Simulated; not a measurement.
# Y2Ru4Ge4, r2SCAN: a self-consistent calculation at fixed positions

Program: an electronic-structure code (development build), plane waves with its own PAW datasets. The cell is disordered. It was generated, and needn't be a real material.

## Input

Lengths are in Å, energies in eV and positions fractional. Keys for the starting density, mixing and convergence are left out.

```yaml
crystal:
  lattice:
    - [5.976375, 0.559201, 0.58487]
    - [0.408654, 5.364284, 0.049631]
    - [0.221013, 0.470494, 6.021461]
  atoms:
    - { symbol: "Y", position: [0.198347, 0.56006, 0.83264], spin: 0.0 }
    - { symbol: "Y", position: [0.541819, 0.8568, 0.501044], spin: 0.0 }
    - { symbol: Ru, position: [0.858053, 0.275067, 0.089604], spin: 2.0 }
    - { symbol: Ru, position: [0.065151, 0.383064, 0.428208], spin: 2.0 }
    - { symbol: Ru, position: [0.595961, 0.71538, 0.985392], spin: 2.0 }
    - { symbol: Ru, position: [0.678643, 0.305652, 0.691854], spin: 2.0 }
    - { symbol: Ge, position: [0.48702, 0.39761, 0.337997], spin: 0.0 }
    - { symbol: Ge, position: [0.981103, 0.938139, 0.539371], spin: 0.0 }
    - { symbol: Ge, position: [0.183402, 0.067133, 0.807533], spin: 0.0 }
    - { symbol: Ge, position: [0.9203, 0.802474, 0.180246], spin: 0.0 }
kpoints:
  mp_grid: { grid: [3, 4, 3], shift: [0.5, 0.5, 0.0] }
magnetization:
  spin_polarized: true
scf:
  occupations: { method: fermi_dirac }
hamiltonian:
  pseudopotentials: { kind: paw }
  xc: r2scan
basis:
  ecutwfc: 500
```

## Result

- Free energy: -48491.8976 eV per cell, -4849.1898 eV per atom (its zero depends on the PAW datasets)
- Energy extrapolated to zero smearing: -48491.7647 eV per cell
- Valence electrons: 142
- k-points at the start of the run: 18
- Spin: collinear
- Total spin moment of the cell: about 3.5 μB

Electrons near each atom are the smooth valence density's integral over a sphere (radii in Å: Y 1.40, Ru 1.40, Ge 1.40). The spheres may overlap, only waves up to 11 Å⁻¹ are summed, and the values aren't ionic charges. The spin moments are the program's own, from other spheres that don't overlap.

| Atom | Electrons | Spin moment, μB |
|---|---|---|
| Y 1 | 9.10 | -0.01 |
| Y 2 | 9.00 | -0.01 |
| Ru 3 | 15.13 | 1.14 |
| Ru 4 | 15.11 | 0.50 |
| Ru 5 | 14.98 | 0.91 |
| Ru 6 | 15.06 | 0.68 |
| Ge 7 | 13.14 | -0.02 |
| Ge 8 | 13.30 | 0.00 |
| Ge 9 | 13.24 | 0.00 |
| Ge 10 | 13.24 | 0.02 |

Long-wave Fourier components of the smooth valence density, as its integral over the cell times exp(-iG·r), in electrons:

| h k l | d, Å | Re | Im |
|---|---|---|---|
| 0 0 1 | 5.971 | -5.22 | 1.31 |
| 1 0 0 | 5.896 | 14.3 | 14.7 |
| 0 1 0 | 5.291 | -5.69 | -8.45 |
| 1 0 1 | 4.491 | 9.01 | 2.66 |
| 1 1 0 | 4.290 | 15.2 | -7.42 |
| 0 1 1 | 4.100 | 1.97 | 22.7 |
| 1 0 -1 | 3.951 | -13.9 | 12.7 |
| 0 1 -1 | 3.833 | -6.69 | -0.63 |
| 1 1 1 | 3.756 | 11.9 | -7.71 |
| 1 -1 0 | 3.660 | 14.6 | 3.36 |
| 1 1 -1 | 3.263 | -13.9 | -22.3 |
| 1 -1 1 | 3.167 | 4.08 | -4.60 |
| 1 -1 -1 | 3.077 | -6.69 | 9.54 |
| 0 0 2 | 2.985 | 5.66 | 1.49 |

This state isn't known to be the ground state.
